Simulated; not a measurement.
# CuO6TeBa2, HSE06: a self-consistent calculation at fixed positions

Program: an electronic-structure code (development build), plane waves with its own PAW datasets. The cell matches entry 1521262 of the Crystallography Open Database, at 1.009 times its volume per atom.

## Input

Lengths are in Å, energies in eV and positions fractional. Keys for the starting density, mixing and convergence are left out.

```yaml
crystal:
  lattice:
    - [0.0, 5.606978, 0.0]
    - [5.606978, 0.0, 0.0]
    - [2.803489, 2.803489, -4.334192]
  atoms:
    - { symbol: Cu, position: [0.0, 0.0, 0.0] }
    - { symbol: O, position: [0.244, 0.263, 0.0] }
    - { symbol: O, position: [0.263, 0.756, 0.0] }
    - { symbol: O, position: [0.756, 0.737, 0.0] }
    - { symbol: O, position: [0.737, 0.244, 0.0] }
    - { symbol: Te, position: [0.5, 0.5, 0.0] }
    - { symbol: O, position: [0.281, 0.281, 0.438] }
    - { symbol: O, position: [0.719, 0.719, 0.562] }
    - { symbol: Ba, position: [0.75, 0.25, 0.5] }
    - { symbol: Ba, position: [0.25, 0.75, 0.5] }
kpoints:
  mp_grid: { grid: [2, 2, 3], shift: [0, 0, 0] }
magnetization:
  spin_polarized: false
scf:
  occupations: { method: fermi_dirac }
hamiltonian:
  pseudopotentials: { kind: paw }
  xc: hse06
basis:
  ecutwfc: 420
```

## Result

The hybrid ran on the mesh above. Its free energy and density were then corrected to a 4×4×4 mesh, by adding the change that a PBE run showed between the two meshes.

- Free energy: -28922.7976 eV per cell, -2892.2798 eV per atom (its zero depends on the PAW datasets)
- Valence electrons: 91
- k-points at the start of the run: 8
- Spin: not polarised

Electrons near each atom are the smooth valence density's integral over a sphere (radii in Å: Cu 1.40, O 0.95, Te 1.40, Ba 1.40). The spheres may overlap, only waves up to 11 Å⁻¹ are summed, and the values aren't ionic charges.

| Atom | Electrons |
|---|---|
| Cu 1 | 18.65 |
| O 2 | 5.75 |
| O 3 | 5.75 |
| O 4 | 5.75 |
| O 5 | 5.75 |
| Te 6 | 15.26 |
| O 7 | 5.77 |
| O 8 | 5.77 |
| Ba 9 | 7.39 |
| Ba 10 | 7.39 |

Long-wave Fourier components of the smooth valence density, as its integral over the cell times exp(-iG·r), in electrons:

| h k l | d, Å | Re | Im |
|---|---|---|---|
| 0 1 0 | 4.708 | 1.95 | 0.00 |
| 0 1 1 | 4.708 | 1.95 | 0.00 |
| 1 0 0 | 4.708 | 1.95 | 0.00 |
| 1 0 1 | 4.708 | 1.95 | 0.00 |
| 0 0 1 | 4.334 | 28.0 | 0.00 |
| 1 1 1 | 3.965 | 26.9 | 0.00 |
| 1 -1 0 | 3.965 | 27.0 | 0.00 |
| 1 1 0 | 2.925 | 21.3 | 0.00 |
| 1 1 2 | 2.925 | 21.3 | 0.00 |
| 1 -1 1 | 2.925 | 21.3 | 0.00 |
| 1 -1 -1 | 2.925 | 21.3 | 0.00 |
| 0 2 1 | 2.804 | 20.1 | 0.00 |
| 2 0 1 | 2.804 | 20.1 | 0.00 |
| 0 1 2 | 2.568 | 9.60 | 0.00 |

This state isn't known to be the ground state.
